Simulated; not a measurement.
# Cl10Nb2, PBEsol: a self-consistent calculation at fixed positions

Program: an electronic-structure code (development build), plane waves with its own PAW datasets. The cell is a known structure type with other elements put in, at an estimated volume. It was generated, and needn't be a real material.

## Input

Lengths are in Å, energies in eV and positions fractional. Keys for the starting density, mixing and convergence are left out.

```yaml
crystal:
  lattice:
    - [6.523981, 0.0, 0.0]
    - [-2.898397, 8.384256, 0.0]
    - [-2.64458, -1.017194, 5.284596]
  atoms:
    - { symbol: Cl, position: [0.38835, 0.14923, 0.87292] }
    - { symbol: Cl, position: [0.61165, 0.85077, 0.12708] }
    - { symbol: Cl, position: [0.18661, 0.44153, 0.92188] }
    - { symbol: Cl, position: [0.81339, 0.55847, 0.07812] }
    - { symbol: Cl, position: [0.00512, 0.25115, 0.3154] }
    - { symbol: Cl, position: [0.99488, 0.74885, 0.6846] }
    - { symbol: Nb, position: [0.22431, 0.22421, 0.10658] }
    - { symbol: Nb, position: [0.77569, 0.77579, 0.89342] }
    - { symbol: Cl, position: [0.18927, 0.95452, 0.24832] }
    - { symbol: Cl, position: [0.81073, 0.04548, 0.75168] }
    - { symbol: Cl, position: [0.59212, 0.33643, 0.46177] }
    - { symbol: Cl, position: [0.40788, 0.66357, 0.53823] }
kpoints:
  mp_grid: { grid: [4, 3, 4], shift: [0.0, 0.5, 0.0] }
magnetization:
  spin_polarized: false
scf:
  occupations: { method: fermi_dirac }
  lower_state_search: "off"
hamiltonian:
  pseudopotentials: { kind: paw }
  xc: pbesol
basis:
  ecutwfc: 420
```

## Result

- Free energy: -19613.8157 eV per cell, -1634.4846 eV per atom (its zero depends on the PAW datasets)
- Energy extrapolated to zero smearing: -19613.8156 eV per cell
- Valence electrons: 96
- k-points at the start of the run: 26
- Spin: not polarised

Electrons near each atom are the smooth valence density's integral over a sphere (radii in Å: Cl 1.28, Nb 1.40). The spheres may overlap, only waves up to 11 Å⁻¹ are summed, and the values aren't ionic charges.

| Atom | Electrons |
|---|---|
| Cl 1 | 6.21 |
| Cl 2 | 6.21 |
| Cl 3 | 6.21 |
| Cl 4 | 6.21 |
| Cl 5 | 6.20 |
| Cl 6 | 6.20 |
| Nb 7 | 11.45 |
| Nb 8 | 11.45 |
| Cl 9 | 6.24 |
| Cl 10 | 6.24 |
| Cl 11 | 6.21 |
| Cl 12 | 6.21 |

Long-wave Fourier components of the smooth valence density, as the integral over the cell of the density times exp(-iG·r), in electrons:

| h k l | d, Å | Re | Im |
|---|---|---|---|
| 0 1 0 | 8.233 | 4.97 | 0.00 |
| 1 -1 0 | 5.592 | 22.0 | 0.00 |
| 1 0 0 | 5.435 | 5.06 | 0.00 |
| 0 0 1 | 5.285 | 18.2 | 0.00 |
| 1 0 -1 | 5.215 | 16.3 | 0.00 |
| 0 1 -1 | 4.887 | 16.4 | 0.00 |
| 1 -1 -1 | 4.790 | 16.0 | 0.00 |
| 0 2 0 | 4.117 | -18.3 | 0.00 |
| 0 1 1 | 4.108 | -8.40 | 0.00 |
| 1 1 -1 | 4.101 | -9.84 | 0.00 |
| 1 -2 0 | 4.096 | 4.62 | 0.00 |
| 1 1 0 | 3.915 | -17.7 | 0.00 |
| 0 2 -1 | 3.594 | -7.10 | 0.00 |
| 1 -2 -1 | 3.538 | -8.59 | 0.00 |

This state isn't known to be the ground state.
